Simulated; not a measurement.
# Mn2Tb4Ag8, PBE: a self-consistent calculation at fixed positions

Program: an electronic-structure code (development build), plane waves with its own PAW datasets. The cell is a known structure type with other elements put in, then strained and with its atoms displaced. It was generated, and needn't be a real material.

## Input

Lengths are in Å, energies in eV and positions fractional. Keys for the starting density, mixing and convergence are left out.

```yaml
crystal:
  lattice:
    - [0.02719, 5.505761, 5.512453]
    - [5.558815, 0.015469, 5.524174]
    - [5.586189, 5.544857, -0.011905]
  atoms:
    - { symbol: Mn, position: [0.020697, 0.991344, 0.996335] }
    - { symbol: Mn, position: [0.263733, 0.233891, 0.257581] }
    - { symbol: Tb, position: [0.618915, 0.621498, 0.628371] }
    - { symbol: Tb, position: [0.127055, 0.620404, 0.619361] }
    - { symbol: Tb, position: [0.624293, 0.640385, 0.105952] }
    - { symbol: Tb, position: [0.629444, 0.156144, 0.598163] }
    - { symbol: Ag, position: [0.393282, 0.37631, 0.369231] }
    - { symbol: Ag, position: [0.37276, 0.883298, 0.8697] }
    - { symbol: Ag, position: [0.378766, 0.370451, 0.885789] }
    - { symbol: Ag, position: [0.891419, 0.370357, 0.88557] }
    - { symbol: Ag, position: [0.878963, 0.396003, 0.357904] }
    - { symbol: Ag, position: [0.877548, 0.884132, 0.860245] }
    - { symbol: Ag, position: [0.351984, 0.873859, 0.376802] }
    - { symbol: Ag, position: [0.883433, 0.874997, 0.37763] }
kpoints:
  mp_grid: { grid: [3, 3, 3], shift: [0.5, 0.0, 0.5] }
magnetization:
  spin_polarized: false
scf:
  occupations: { method: fermi_dirac }
  lower_state_search: "off"
hamiltonian:
  pseudopotentials: { kind: paw }
  xc: pbe
basis:
  ecutwfc: 420
```

## Result

- Free energy: -108262.8989 eV per cell, -7733.0642 eV per atom (its zero depends on the PAW datasets)
- Energy extrapolated to zero smearing: -108260.9794 eV per cell
- Valence electrons: 258
- k-points at the start of the run: 14
- Spin: not polarised

Electrons near each atom are the smooth valence density's integral over a sphere (radii in Å: Mn 1.40, Tb 1.40, Ag 1.40). The spheres may overlap, only waves up to 11 Å⁻¹ are summed, and the values aren't ionic charges.

| Atom | Electrons |
|---|---|
| Mn 1 | 14.53 |
| Mn 2 | 14.48 |
| Tb 3 | 16.99 |
| Tb 4 | 17.09 |
| Tb 5 | 17.06 |
| Tb 6 | 17.06 |
| Ag 7 | 18.26 |
| Ag 8 | 18.28 |
| Ag 9 | 18.21 |
| Ag 10 | 18.21 |
| Ag 11 | 18.21 |
| Ag 12 | 18.17 |
| Ag 13 | 18.26 |
| Ag 14 | 18.19 |

Long-wave Fourier components of the smooth valence density, as its integral over the cell times exp(-iG·r), in electrons:

| h k l | d, Å | Re | Im |
|---|---|---|---|
| 0 0 1 | 6.420 | -9.65 | 7.79 |
| 1 1 1 | 6.401 | -13.8 | -14.5 |
| 0 1 0 | 6.378 | -10.0 | 8.87 |
| 1 0 0 | 6.359 | -8.64 | 5.22 |
| 0 1 1 | 5.559 | -0.86 | 0.34 |
| 1 1 0 | 5.524 | 4.87 | -1.24 |
| 1 0 1 | 5.517 | 0.34 | 0.09 |
| 1 1 2 | 3.935 | 23.7 | 1.64 |
| 1 0 -1 | 3.918 | 23.2 | -1.87 |
| 1 2 1 | 3.918 | 24.2 | -0.03 |
| 0 1 -1 | 3.912 | 24.3 | -0.43 |
| 1 -1 0 | 3.897 | 23.7 | -9.64 |
| 2 1 1 | 3.896 | 22.6 | -4.50 |
| 0 1 2 | 3.358 | 26.3 | 29.1 |

This state isn't known to be the ground state.
